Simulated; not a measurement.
# B2EuAu2, r2SCAN: a self-consistent calculation at fixed positions

Program: an electronic-structure code (development build), plane waves with its own PAW datasets. The cell is a known structure type with other elements put in, then strained and with its atoms displaced. It was generated, and needn't be a real material.

## Input

Lengths are in Å, energies in eV and positions fractional. Keys for the starting density, mixing and convergence are left out.

```yaml
crystal:
  lattice:
    - [-0.015703, 3.965487, -0.016678]
    - [3.963166, -0.015703, 0.020381]
    - [1.950085, 1.994243, -4.655318]
  atoms:
    - { symbol: B, position: [0.367015, 0.359164, 0.248906] }
    - { symbol: B, position: [0.619568, 0.610163, 0.767208] }
    - { symbol: Eu, position: [0.998257, 0.983961, 0.990965] }
    - { symbol: Au, position: [0.763843, 0.245995, 0.499222] }
    - { symbol: Au, position: [0.257785, 0.746739, 0.490797] }
kpoints:
  mp_grid: { grid: [5, 5, 4], shift: [0.5, 0.5, 0.5] }
magnetization:
  spin_polarized: false
scf:
  occupations: { method: cold, width: 0.0194 }
hamiltonian:
  pseudopotentials: { kind: paw }
  xc: r2scan
basis:
  ecutwfc: 500
```

## Result

- Free energy: -35412.4149 eV per cell, -7082.4830 eV per atom (its zero depends on the PAW datasets)
- Energy extrapolated to zero smearing: -35412.4150 eV per cell
- Valence electrons: 61
- k-points at the start of the run: 50
- Spin: not polarised

Electrons near each atom are the smooth valence density's integral over a sphere (radii in Å: B 1.15, Eu 1.40, Au 1.40). The spheres may overlap, only waves up to 11 Å⁻¹ are summed, and the values aren't ionic charges.

| Atom | Electrons |
|---|---|
| B 1 | 2.70 |
| B 2 | 2.61 |
| Eu 3 | 14.78 |
| Au 4 | 18.27 |
| Au 5 | 18.26 |

Long-wave Fourier components of the smooth valence density, as its integral over the cell times exp(-iG·r), in electrons:

| h k l | d, Å | Re | Im |
|---|---|---|---|
| 0 0 1 | 4.657 | -17.4 | -0.24 |
| 0 1 0 | 3.660 | 8.75 | 0.90 |
| 1 0 1 | 3.659 | 7.30 | 0.83 |
| 1 0 0 | 3.638 | 9.22 | -0.01 |
| 0 1 1 | 3.633 | 9.06 | 1.67 |
| 1 -1 0 | 2.814 | -10.7 | 1.07 |
| 1 1 1 | 2.792 | -10.8 | 2.02 |
| 0 1 -1 | 2.456 | 8.33 | 0.51 |
| 1 0 2 | 2.454 | 10.1 | 0.90 |
| 1 0 -1 | 2.435 | 8.91 | -0.26 |
| 0 1 2 | 2.432 | 7.55 | 1.55 |
| 1 -1 1 | 2.423 | 26.4 | -1.38 |
| 1 1 0 | 2.396 | 25.9 | -0.01 |
| 1 -1 -1 | 2.395 | 25.8 | -3.34 |

This state isn't known to be the ground state.
